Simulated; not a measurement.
# Pd4Lu4Pb2, PBEsol: a self-consistent calculation at fixed positions

Program: an electronic-structure code (development build), plane waves with its own PAW datasets. The cell matches entry 1532880 of the Crystallography Open Database, at 0.963 times its volume per atom.

## Input

Lengths are in Å, energies in eV and positions fractional. Keys for the starting density, mixing and convergence are left out.

```yaml
crystal:
  lattice:
    - [7.5970045, 0.0, 0.0]
    - [0.0, 7.5970045, 0.0]
    - [0.0, 0.0, 3.51547853]
  atoms:
    - { symbol: Pd, position: [0.3717, 0.8717, 0.0] }
    - { symbol: Pd, position: [0.1283, 0.3717, 0.0] }
    - { symbol: Pd, position: [0.6283, 0.1283, 0.0] }
    - { symbol: Pd, position: [0.8717, 0.6283, 0.0] }
    - { symbol: Lu, position: [0.1684, 0.6684, 0.5] }
    - { symbol: Lu, position: [0.3316, 0.1684, 0.5] }
    - { symbol: Lu, position: [0.8316, 0.3316, 0.5] }
    - { symbol: Lu, position: [0.6684, 0.8316, 0.5] }
    - { symbol: Pb, position: [0.0, 0.0, 0.0] }
    - { symbol: Pb, position: [0.5, 0.5, 0.0] }
kpoints:
  mp_grid: { grid: [3, 3, 5], shift: [0.0, 0.0, 0.5] }
magnetization:
  spin_polarized: false
scf:
  occupations: { method: fermi_dirac, width: 0.0109 }
  lower_state_search: "off"
hamiltonian:
  pseudopotentials: { kind: paw }
  xc: pbesol
basis:
  ecutwfc: 420
```

## Result

- Free energy: -109590.7197 eV per cell, -10959.0720 eV per atom (its zero depends on the PAW datasets)
- Energy extrapolated to zero smearing: -109590.7191 eV per cell
- Valence electrons: 200
- k-points at the start of the run: 9
- Spin: not polarised

Electrons near each atom are the smooth valence density's integral over a sphere (radii in Å: Pd 1.40, Lu 1.40, Pb 1.40). The spheres may overlap, only waves up to 11 Å⁻¹ are summed, and the values aren't ionic charges.

| Atom | Electrons |
|---|---|
| Pd 1 | 17.46 |
| Pd 2 | 17.46 |
| Pd 3 | 17.46 |
| Pd 4 | 17.46 |
| Lu 5 | 22.96 |
| Lu 6 | 22.96 |
| Lu 7 | 22.96 |
| Lu 8 | 22.96 |
| Pb 9 | 12.16 |
| Pb 10 | 12.16 |

Long-wave Fourier components of the smooth valence density, as its integral over the cell times exp(-iG·r), in electrons:

| h k l | d, Å | Re | Im |
|---|---|---|---|
| 1 1 0 | 5.372 | -28.4 | 0.00 |
| 1 -1 0 | 5.372 | -28.4 | 0.00 |
| 0 2 0 | 3.799 | -23.8 | 0.00 |
| 2 0 0 | 3.799 | -23.8 | 0.00 |
| 0 0 1 | 3.515 | -5.12 | 0.00 |
| 1 2 0 | 3.397 | -17.9 | 0.00 |
| 1 -2 0 | 3.397 | 17.9 | 0.00 |
| 2 1 0 | 3.397 | 17.9 | 0.00 |
| 2 -1 0 | 3.397 | -17.9 | 0.00 |
| 1 1 1 | 2.942 | 9.05 | 0.00 |
| 1 1 -1 | 2.942 | 9.05 | 0.00 |
| 1 -1 1 | 2.942 | 9.05 | 0.00 |
| 1 -1 -1 | 2.942 | 9.05 | 0.00 |
| 2 2 0 | 2.686 | 30.6 | 0.00 |

This state isn't known to be the ground state.
